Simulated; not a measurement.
# Ag4Lu4I2, PBE0: a self-consistent calculation at fixed positions

Program: an electronic-structure code (development build), plane waves with its own PAW datasets. The cell is a known structure type with other elements put in, at an estimated volume. It was generated, and needn't be a real material.

## Input

Lengths are in Å, energies in eV and positions fractional. Keys for the starting density, mixing and convergence are left out.

```yaml
crystal:
  lattice:
    - [8.224476, 0.0, 0.0]
    - [0.0, 8.224476, 0.0]
    - [0.0, 0.0, 3.805838]
  atoms:
    - { symbol: Ag, position: [0.3717, 0.8717, 0.0] }
    - { symbol: Ag, position: [0.1283, 0.3717, 0.0] }
    - { symbol: Ag, position: [0.6283, 0.1283, 0.0] }
    - { symbol: Ag, position: [0.8717, 0.6283, 0.0] }
    - { symbol: Lu, position: [0.1684, 0.6684, 0.5] }
    - { symbol: Lu, position: [0.3316, 0.1684, 0.5] }
    - { symbol: Lu, position: [0.8316, 0.3316, 0.5] }
    - { symbol: Lu, position: [0.6684, 0.8316, 0.5] }
    - { symbol: I, position: [0.0, 0.0, 0.0] }
    - { symbol: I, position: [0.5, 0.5, 0.0] }
kpoints:
  mp_grid: { grid: [1, 1, 3], shift: [0, 0, 0] }
magnetization:
  spin_polarized: false
scf:
  occupations: { method: fermi_dirac, width: 0.0129 }
hamiltonian:
  pseudopotentials: { kind: paw }
  xc: pbe0
basis:
  ecutwfc: 420
```

## Result

The hybrid ran on the mesh above. Its free energy and density were then corrected to a 3×3×5 mesh, by adding the change that a PBE run showed between the two meshes.

- Free energy: -104328.0812 eV per cell, -10432.8081 eV per atom (its zero depends on the PAW datasets)
- Valence electrons: 210
- k-points at the start of the run: 2
- Spin: not polarised

Electrons near each atom are the smooth valence density's integral over a sphere (radii in Å: Ag 1.40, Lu 1.40, I 1.40). The spheres may overlap, only waves up to 11 Å⁻¹ are summed, and the values aren't ionic charges.

| Atom | Electrons |
|---|---|
| Ag 1 | 18.17 |
| Ag 2 | 18.17 |
| Ag 3 | 18.17 |
| Ag 4 | 18.17 |
| Lu 5 | 22.66 |
| Lu 6 | 22.66 |
| Lu 7 | 22.66 |
| Lu 8 | 22.66 |
| I 9 | 15.05 |
| I 10 | 15.05 |

Long-wave Fourier components of the smooth valence density, as its integral over the cell times exp(-iG·r), in electrons:

| h k l | d, Å | Re | Im |
|---|---|---|---|
| 1 1 0 | 5.816 | -24.9 | 0.00 |
| 1 -1 0 | 5.816 | -24.9 | 0.00 |
| 0 2 0 | 4.112 | -18.5 | 0.00 |
| 2 0 0 | 4.112 | -18.5 | 0.00 |
| 0 0 1 | 3.806 | 5.57 | 0.00 |
| 1 2 0 | 3.678 | -14.9 | 0.00 |
| 1 -2 0 | 3.678 | 14.9 | 0.00 |
| 2 1 0 | 3.678 | 14.9 | 0.00 |
| 2 -1 0 | 3.678 | -14.9 | 0.00 |
| 1 1 1 | 3.184 | 13.1 | 0.00 |
| 1 1 -1 | 3.184 | 13.1 | 0.00 |
| 1 -1 1 | 3.184 | 13.1 | 0.00 |
| 1 -1 -1 | 3.184 | 13.1 | 0.00 |
| 2 2 0 | 2.908 | 38.1 | 0.00 |

This state isn't known to be the ground state.
